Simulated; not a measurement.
# HoGa, PBE: a self-consistent calculation at fixed positions

Program: an electronic-structure code (development build), plane waves with its own PAW datasets. The cell is a known structure type with other elements put in, then strained and with its atoms displaced. It was generated, and needn't be a real material.

## Input

Lengths are in Å, energies in eV and positions fractional. Keys for the starting density, mixing and convergence are left out.

```yaml
crystal:
  lattice:
    - [3.41145, -0.001359, 0.014357]
    - [-0.001359, 3.346136, 0.016678]
    - [0.014357, 0.016678, 3.412315]
  atoms:
    - { symbol: Ho, position: [0.027614, 0.014404, 0.980169] }
    - { symbol: Ga, position: [0.499044, 0.511255, 0.515803] }
kpoints:
  mp_grid: { grid: [5, 5, 5], shift: [0.5, 0.0, 0.5] }
magnetization:
  spin_polarized: false
scf:
  occupations: { method: fermi_dirac }
  lower_state_search: "off"
hamiltonian:
  pseudopotentials: { kind: paw }
  xc: pbe
basis:
  ecutwfc: 420
```

## Result

- Free energy: -15100.8885 eV per cell, -7550.4443 eV per atom (its zero depends on the PAW datasets)
- Energy extrapolated to zero smearing: -15100.5868 eV per cell
- Valence electrons: 34
- k-points at the start of the run: 63
- Spin: not polarised

Electrons near each atom are the smooth valence density's integral over a sphere (radii in Å: Ho 1.40, Ga 1.40). The spheres may overlap, only waves up to 11 Å⁻¹ are summed, and the values aren't ionic charges.

| Atom | Electrons |
|---|---|
| Ho 1 | 19.14 |
| Ga 2 | 12.21 |

Long-wave Fourier components of the smooth valence density, as its integral over the cell times exp(-iG·r), in electrons:

| h k l | d, Å | Re | Im |
|---|---|---|---|
| 0 0 1 | 3.412 | 4.92 | 2.82 |
| 1 0 0 | 3.411 | 4.77 | -2.62 |
| 0 1 0 | 3.346 | 4.87 | -0.64 |
| 1 0 1 | 2.423 | 19.4 | -1.30 |
| 1 0 -1 | 2.402 | 18.7 | -2.50 |
| 0 1 1 | 2.401 | 19.2 | -0.95 |
| 1 -1 0 | 2.390 | 19.1 | -0.33 |
| 1 1 0 | 2.388 | 18.8 | -3.46 |
| 0 1 -1 | 2.377 | 18.9 | -2.18 |
| 1 1 1 | 1.968 | 2.52 | -0.19 |
| 1 -1 -1 | 1.958 | 2.40 | -3.09 |
| 1 -1 1 | 1.956 | 2.48 | 0.54 |
| 1 1 -1 | 1.944 | 1.77 | -3.71 |
| 0 0 2 | 1.706 | 13.2 | 0.67 |

This state isn't known to be the ground state.
